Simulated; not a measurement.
# Re2Lu2F2, r2SCAN +U with spin-orbit coupling: a self-consistent calculation at fixed positions

Program: an electronic-structure code (development build), plane waves with its own PAW datasets. The cell is a known structure type with other elements put in, at an estimated volume. It was generated, and needn't be a real material.

## Input

Lengths are in Å, energies in eV and positions fractional. Keys for the starting density, mixing and convergence are left out.

```yaml
crystal:
  lattice:
    - [3.879888, 0.0, 0.0]
    - [-1.939944, 1.120029, 8.014039]
    - [1.939944, -3.360087, 0.0]
  atoms:
    - { symbol: Re, position: [0.3911, 0.1733, 0.3911] }
    - { symbol: Re, position: [0.6089, 0.8267, 0.6089] }
    - { symbol: Lu, position: [0.5, 0.5, 0.5] }
    - { symbol: F, position: [0.1673, 0.5019, 0.1673] }
    - { symbol: F, position: [0.8327, 0.4981, 0.8327] }
    - { symbol: Lu, position: [0.0, 0.0, 0.0] }
kpoints:
  mp_grid: { grid: [5, 3, 5], shift: [0.5, 0.5, 0.5] }
magnetization:
  noncollinear: true
  spin_orbit: true
scf:
  occupations: { method: gaussian, width: 0.0159 }
hamiltonian:
  pseudopotentials: { kind: paw_fr }
  xc: r2scan
  hubbard:
    projectors: all-electron-ortho-atomic
    sites: [{ species: Lu, l: f, u_eff: 5.54 }]
basis:
  ecutwfc: 500
```

## Result

- Free energy: -52764.4179 eV per cell, -8794.0697 eV per atom (its zero depends on the PAW datasets)
- Energy extrapolated to zero smearing: -52764.4173 eV per cell
- Valence electrons: 94
- k-points at the start of the run: 24
- Spin: spinor wavefunctions, with every site's spin moment under 0.01 μB

Electrons near each atom are the smooth valence density's integral over a sphere (radii in Å: Re 1.40, Lu 1.40, F 0.96). The spheres may overlap, only waves up to 11 Å⁻¹ are summed, and the values aren't ionic charges.

| Atom | Electrons |
|---|---|
| Re 1 | 13.61 |
| Re 2 | 13.61 |
| Lu 3 | 23.25 |
| F 4 | 6.82 |
| F 5 | 6.82 |
| Lu 6 | 23.63 |

Eigenvalues of the Hubbard occupation matrices (spin and orbital together):

- Lu 3 4f: 1.00 1.00 1.00 1.00 1.00 1.00 1.00 1.00 1.00 1.00 1.00 1.00 1.00 1.00
- Lu 6 4f: 0.99 0.99 1.00 1.00 1.00 1.00 1.00 1.00 1.00 1.00 1.00 1.00 1.00 1.00

Long-wave Fourier components of the smooth valence density, as its integral over the cell times exp(-iG·r), in electrons:

| h k l | d, Å | Re | Im |
|---|---|---|---|
| 0 1 0 | 8.014 | -0.77 | 0.00 |
| 0 2 0 | 4.007 | 40.0 | 0.00 |
| 0 0 1 | 3.328 | -8.37 | 0.00 |
| 1 0 0 | 3.328 | -8.37 | 0.00 |
| 1 -1 1 | 3.328 | -8.35 | 0.00 |
| 0 1 -1 | 3.236 | 33.7 | 0.00 |
| 1 0 1 | 3.236 | 33.7 | 0.00 |
| 1 -1 0 | 3.236 | 33.7 | 0.00 |
| 0 1 1 | 2.933 | 14.0 | 0.00 |
| 1 1 0 | 2.933 | 14.0 | 0.00 |
| 1 -2 1 | 2.933 | 14.0 | 0.00 |
| 0 2 -1 | 2.754 | 19.8 | 0.00 |
| 1 1 1 | 2.754 | 19.8 | 0.00 |
| 1 -2 0 | 2.754 | 19.8 | 0.00 |

A later search on this cell and these settings reached a lower state, so the state above isn't the ground state.
